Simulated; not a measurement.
# S3Sb2, a composed functional: a self-consistent calculation at fixed positions

Program: an electronic-structure code (development build), plane waves with its own PAW datasets. The cell is a known structure type with other elements put in, at an estimated volume. It was generated, and needn't be a real material.

## Input

Lengths are in Å, energies in eV and positions fractional. Keys for the starting density, mixing and convergence are left out.

```yaml
crystal:
  lattice:
    - [0.766518, -3.593841, 0.0]
    - [0.766518, -1.715174, -3.158145]
    - [8.041664, 3.593841, 0.0]
  atoms:
    - { symbol: S, position: [0.412, 0.794, 0.618] }
    - { symbol: S, position: [0.588, 0.206, 0.382] }
    - { symbol: S, position: [0.0, 0.0, 0.0] }
    - { symbol: Sb, position: [0.798, 0.601, 0.197] }
    - { symbol: Sb, position: [0.202, 0.399, 0.803] }
kpoints:
  mp_grid: { grid: [6, 6, 2], shift: [0.0, 0.0, 0.0] }
magnetization:
  spin_polarized: false
scf:
  occupations: { method: methfessel_paxton, width: 0.0192 }
  lower_state_search: "off"
hamiltonian:
  pseudopotentials: { kind: paw }
  xc:
    exchange: { pbe: { weight: 1.0, kappa: 0.71, mu: 0.2291 } }
    correlation: lyp
basis:
  ecutwfc: 420
```

## Result

- Free energy: -15684.4453 eV per cell, -3136.8891 eV per atom (its zero depends on the PAW datasets)
- Energy extrapolated to zero smearing: -15684.4453 eV per cell
- Valence electrons: 48
- k-points at the start of the run: 26
- Spin: not polarised

Electrons near each atom are the smooth valence density's integral over a sphere (radii in Å: S 1.32, Sb 1.40). The spheres may overlap, only waves up to 11 Å⁻¹ are summed, and the values aren't ionic charges.

| Atom | Electrons |
|---|---|
| S 1 | 5.30 |
| S 2 | 5.30 |
| S 3 | 5.51 |
| Sb 4 | 13.08 |
| Sb 5 | 13.08 |

Long-wave Fourier components of the smooth valence density, as its integral over the cell times exp(-iG·r), in electrons:

| h k l | d, Å | Re | Im |
|---|---|---|---|
| 0 0 1 | 8.549 | 6.40 | 0.00 |
| 0 0 2 | 4.274 | -12.7 | 0.00 |
| 0 1 0 | 3.158 | -10.4 | 0.00 |
| 1 0 -1 | 3.158 | -10.4 | 0.00 |
| 1 1 0 | 3.158 | -10.4 | 0.00 |
| 0 1 1 | 3.089 | 3.42 | 0.00 |
| 1 0 0 | 3.089 | 3.42 | 0.00 |
| 1 1 -1 | 3.089 | 3.42 | 0.00 |
| 0 1 -1 | 2.851 | -9.31 | 0.00 |
| 1 0 -2 | 2.851 | -9.32 | 0.00 |
| 1 1 1 | 2.851 | -9.31 | 0.00 |
| 0 0 3 | 2.850 | -8.79 | 0.00 |
| 0 1 2 | 2.704 | 22.7 | 0.00 |
| 1 0 1 | 2.704 | 22.7 | 0.00 |

This state isn't known to be the ground state.
